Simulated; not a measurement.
# LuCu5, a composed functional: a self-consistent calculation at fixed positions

Program: an electronic-structure code (development build), plane waves with its own PAW datasets. The cell is strained, with displaced atoms. It was generated, and needn't be a real material.

## Input

Lengths are in Å, energies in eV and positions fractional. Keys for the starting density, mixing and convergence are left out.

```yaml
crystal:
  lattice:
    - [-0.01848, 3.436227, 3.448941]
    - [3.44849, -0.019187, 3.449649]
    - [3.440243, 3.428687, -0.01094]
  atoms:
    - { symbol: Lu, position: [0.999293, 0.954627, 0.058413], spin: 0.0 }
    - { symbol: Cu, position: [0.59167, 0.612876, 0.679147], spin: 1.0 }
    - { symbol: Cu, position: [0.179299, 0.607676, 0.635143], spin: -1.0 }
    - { symbol: Cu, position: [0.598067, 0.633158, 0.143264], spin: 1.0 }
    - { symbol: Cu, position: [0.616673, 0.145944, 0.644989], spin: -1.0 }
    - { symbol: Cu, position: [0.217197, 0.252582, 0.231106], spin: 1.0 }
kpoints:
  mp_grid: { grid: [3, 3, 3], shift: [0, 0, 0] }
magnetization:
  spin_polarized: true
scf:
  occupations: { method: fermi_dirac }
hamiltonian:
  pseudopotentials: { kind: paw }
  xc: { preset: r2scan0, exx: 0.198 }
basis:
  ecutwfc: 500
```

## Result

The hybrid ran on the mesh above. Its free energy and density were then corrected to a 5×5×5 mesh, by adding the change that an r2SCAN run showed between the two meshes.

- Free energy: -47887.3165 eV per cell, -7981.2194 eV per atom (its zero depends on the PAW datasets)
- Valence electrons: 120
- k-points at the start of the run: 14
- Spin: collinear
- Total spin moment of the cell: about 1.7 μB

Electrons near each atom are the smooth valence density's integral over a sphere (radii in Å: Lu 1.40, Cu 1.40). The spheres may overlap, only waves up to 11 Å⁻¹ are summed, and the values aren't ionic charges. The spin moments are the program's own, from other spheres that don't overlap.

| Atom | Electrons | Spin moment, μB |
|---|---|---|
| Lu 1 | 22.91 | 0.16 |
| Cu 2 | 19.08 | 0.12 |
| Cu 3 | 19.13 | 0.13 |
| Cu 4 | 19.01 | 0.11 |
| Cu 5 | 19.00 | 0.11 |
| Cu 6 | 18.56 | 0.08 |

Long-wave Fourier components of the smooth valence density, as the integral over the cell of the density times exp(-iG·r), in electrons:

| h k l | d, Å | Re | Im |
|---|---|---|---|
| 0 1 0 | 3.995 | -7.33 | 9.23 |
| 1 0 0 | 3.994 | -8.94 | -1.41 |
| 0 0 1 | 3.982 | 2.75 | 3.73 |
| 1 1 1 | 3.965 | -12.6 | -3.28 |
| 1 1 0 | 3.455 | 13.5 | 2.62 |
| 0 1 1 | 3.454 | 6.15 | -3.26 |
| 1 0 1 | 3.442 | 4.67 | -12.6 |
| 1 -1 0 | 2.447 | 28.3 | 6.71 |
| 1 0 -1 | 2.446 | 25.9 | 15.7 |
| 0 1 -1 | 2.442 | 23.6 | 14.1 |
| 1 2 1 | 2.439 | 27.7 | 7.84 |
| 2 1 1 | 2.434 | 28.6 | 11.4 |
| 1 1 2 | 2.429 | 24.9 | -3.35 |
| 1 -1 -1 | 2.087 | 29.6 | 27.3 |

This state isn't known to be the ground state. The atoms' spin moments are those before the correction to the finer mesh.
